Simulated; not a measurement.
# CAu3, r2SCAN: a self-consistent calculation at fixed positions

Program: an electronic-structure code (development build), plane waves with its own PAW datasets. The cell is a known structure type with other elements put in, then strained and with its atoms displaced. It was generated, and needn't be a real material.

## Input

Lengths are in Å, energies in eV and positions fractional. Keys for the starting density, mixing and convergence are left out.

```yaml
crystal:
  lattice:
    - [3.954809, 0.019361, -0.006984]
    - [0.019361, 3.976123, 0.011472]
    - [-0.006984, 0.011472, 3.939826]
  atoms:
    - { symbol: C, position: [0.084256, 0.035273, 0.967214] }
    - { symbol: Au, position: [0.938603, 0.480806, 0.558536] }
    - { symbol: Au, position: [0.595073, 0.935, 0.555934] }
    - { symbol: Au, position: [0.483769, 0.460733, 0.002341] }
kpoints:
  mp_grid: { grid: [5, 5, 5], shift: [0.5, 0.0, 0.0] }
magnetization:
  spin_polarized: false
scf:
  occupations: { method: cold, width: 0.011 }
  lower_state_search: "off"
hamiltonian:
  pseudopotentials: { kind: paw }
  xc: r2scan
basis:
  ecutwfc: 500
```

## Result

- Free energy: -39734.3378 eV per cell, -9933.5845 eV per atom (its zero depends on the PAW datasets)
- Energy extrapolated to zero smearing: -39734.3378 eV per cell
- Valence electrons: 61
- k-points at the start of the run: 63
- Spin: not polarised

Electrons near each atom are the smooth valence density's integral over a sphere (radii in Å: C 1.06, Au 1.40). The spheres may overlap, only waves up to 11 Å⁻¹ are summed, and the values aren't ionic charges.

| Atom | Electrons |
|---|---|
| C 1 | 3.18 |
| Au 2 | 18.28 |
| Au 3 | 18.22 |
| Au 4 | 18.01 |

Long-wave Fourier components of the smooth valence density, as its integral over the cell times exp(-iG·r), in electrons:

| h k l | d, Å | Re | Im |
|---|---|---|---|
| 0 1 0 | 3.976 | -12.1 | -0.11 |
| 1 0 0 | 3.955 | -10.3 | 10.5 |
| 0 0 1 | 3.940 | -9.58 | 10.3 |
| 1 1 0 | 2.818 | -8.61 | -0.87 |
| 0 1 1 | 2.807 | -9.01 | -5.93 |
| 1 0 -1 | 2.796 | -6.72 | -12.8 |
| 0 1 -1 | 2.790 | -6.99 | -6.00 |
| 1 -1 0 | 2.790 | -3.67 | 4.16 |
| 1 0 1 | 2.786 | -13.6 | -10.7 |
| 1 1 1 | 2.294 | 25.5 | -1.15 |
| 1 1 -1 | 2.290 | 23.1 | 10.1 |
| 1 -1 -1 | 2.284 | 23.7 | -1.98 |
| 1 -1 1 | 2.270 | 20.2 | -10.8 |
| 0 2 0 | 1.988 | 18.7 | 9.73 |

This state isn't known to be the ground state.
